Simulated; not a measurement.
# Ca3NP, PBE: a self-consistent calculation at fixed positions

Program: an electronic-structure code (development build), plane waves with its own PAW datasets. The cell is strained, with displaced atoms. It was generated, and needn't be a real material.

## Input

Lengths are in Å, energies in eV and positions fractional. Keys for the starting density, mixing and convergence are left out.

```yaml
crystal:
  lattice:
    - [4.763064, 0.013488, 0.0751]
    - [0.013488, 4.751319, -0.013018]
    - [0.0751, -0.013018, 4.753745]
  atoms:
    - { symbol: Ca, position: [0.007681, 0.45152, 0.452139] }
    - { symbol: Ca, position: [0.498644, 0.026611, 0.505242] }
    - { symbol: Ca, position: [0.502997, 0.522954, 0.027074] }
    - { symbol: "N", position: [0.486187, 0.514137, 0.552523] }
    - { symbol: P, position: [0.997584, 0.024866, 0.953671] }
kpoints:
  mp_grid: { grid: [4, 4, 4], shift: [0.5, 0.5, 0.5] }
magnetization:
  spin_polarized: false
scf:
  occupations: { method: fermi_dirac }
  lower_state_search: "off"
hamiltonian:
  pseudopotentials: { kind: paw }
  xc: pbe
basis:
  ecutwfc: 420
```

## Result

- Free energy: -6594.7433 eV per cell, -1318.9487 eV per atom (its zero depends on the PAW datasets)
- Energy extrapolated to zero smearing: -6594.7432 eV per cell
- Valence electrons: 40
- k-points at the start of the run: 32
- Spin: not polarised

Electrons near each atom are the smooth valence density's integral over a sphere (radii in Å: Ca 1.40, N 1.02, P 1.39). The spheres may overlap, only waves up to 11 Å⁻¹ are summed, and the values aren't ionic charges.

| Atom | Electrons |
|---|---|
| Ca 1 | 8.56 |
| Ca 2 | 8.58 |
| Ca 3 | 8.59 |
| N 4 | 4.80 |
| P 5 | 4.28 |

Long-wave Fourier components of the smooth valence density, as its integral over the cell times exp(-iG·r), in electrons:

| h k l | d, Å | Re | Im |
|---|---|---|---|
| 1 0 0 | 4.761 | -8.63 | -0.63 |
| 0 0 1 | 4.752 | -8.29 | -0.72 |
| 0 1 0 | 4.751 | -8.35 | -2.60 |
| 1 0 1 | 3.418 | 0.28 | -0.78 |
| 1 1 0 | 3.373 | 0.31 | -1.93 |
| 0 1 -1 | 3.369 | -0.15 | 0.63 |
| 1 -1 0 | 3.353 | 0.44 | 2.90 |
| 0 1 1 | 3.350 | -0.94 | 5.29 |
| 1 0 -1 | 3.312 | 0.09 | 2.39 |
| 1 1 1 | 2.775 | 12.9 | 1.32 |
| 1 -1 1 | 2.774 | 13.8 | 1.38 |
| 1 1 -1 | 2.727 | 13.7 | -2.45 |
| 1 -1 -1 | 2.707 | 12.6 | -2.25 |
| 2 0 0 | 2.381 | 17.0 | -0.02 |

This state isn't known to be the ground state.
